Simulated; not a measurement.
# Rh2P4, PBE: a self-consistent calculation at fixed positions

Program: an electronic-structure code (development build), plane waves with its own PAW datasets. The cell is a known structure type with other elements put in, then strained and with its atoms displaced. It was generated, and needn't be a real material.

## Input

Lengths are in Å, energies in eV and positions fractional. Keys for the starting density, mixing and convergence are left out.

```yaml
crystal:
  lattice:
    - [5.119915, -0.015262, -0.151885]
    - [-0.017572, 5.99288, 0.303072]
    - [-0.085217, 0.147685, 2.881012]
  atoms:
    - { symbol: Rh, position: [0.008756, 0.018218, 0.983448] }
    - { symbol: Rh, position: [0.507149, 0.485685, 0.504369] }
    - { symbol: P, position: [0.151722, 0.382548, 0.968863] }
    - { symbol: P, position: [0.843001, 0.636158, 0.045742] }
    - { symbol: P, position: [0.648705, 0.119923, 0.478033] }
    - { symbol: P, position: [0.341553, 0.900345, 0.476765] }
kpoints:
  mp_grid: { grid: [4, 3, 6], shift: [0.0, 0.5, 0.0] }
magnetization:
  spin_polarized: false
scf:
  occupations: { method: gaussian, width: 0.0775 }
  lower_state_search: "off"
hamiltonian:
  pseudopotentials: { kind: paw }
  xc: pbe
basis:
  ecutwfc: 420
```

## Result

- Free energy: -15830.9490 eV per cell, -2638.4915 eV per atom (its zero depends on the PAW datasets)
- Energy extrapolated to zero smearing: -15830.9442 eV per cell
- Valence electrons: 54
- k-points at the start of the run: 38
- Spin: not polarised

Electrons near each atom are the smooth valence density's integral over a sphere (radii in Å: Rh 1.40, P 1.39). The spheres may overlap, only waves up to 11 Å⁻¹ are summed, and the values aren't ionic charges.

| Atom | Electrons |
|---|---|
| Rh 1 | 16.81 |
| Rh 2 | 16.62 |
| P 3 | 4.89 |
| P 4 | 4.76 |
| P 5 | 5.06 |
| P 6 | 5.04 |

Long-wave Fourier components of the smooth valence density, as the integral over the cell of the density times exp(-iG·r), in electrons:

| h k l | d, Å | Re | Im |
|---|---|---|---|
| 0 1 0 | 5.970 | 0.52 | -3.13 |
| 1 0 0 | 5.113 | -0.06 | -0.21 |
| 1 -1 0 | 3.886 | 21.3 | -1.38 |
| 1 1 0 | 3.881 | 20.5 | -1.38 |
| 0 2 0 | 2.985 | 21.4 | -0.58 |
| 0 0 1 | 2.866 | -0.14 | 0.76 |
| 0 1 1 | 2.692 | 16.0 | 0.49 |
| 1 -2 0 | 2.579 | -3.86 | 3.10 |
| 1 2 0 | 2.576 | 3.11 | -4.20 |
| 1 0 -1 | 2.565 | 20.5 | -1.73 |
| 2 0 0 | 2.557 | 16.7 | -1.91 |
| 0 1 -1 | 2.487 | 14.1 | -0.53 |
| 1 0 1 | 2.440 | 19.9 | -0.07 |
| 1 -1 -1 | 2.439 | 2.74 | 0.59 |

This state isn't known to be the ground state.
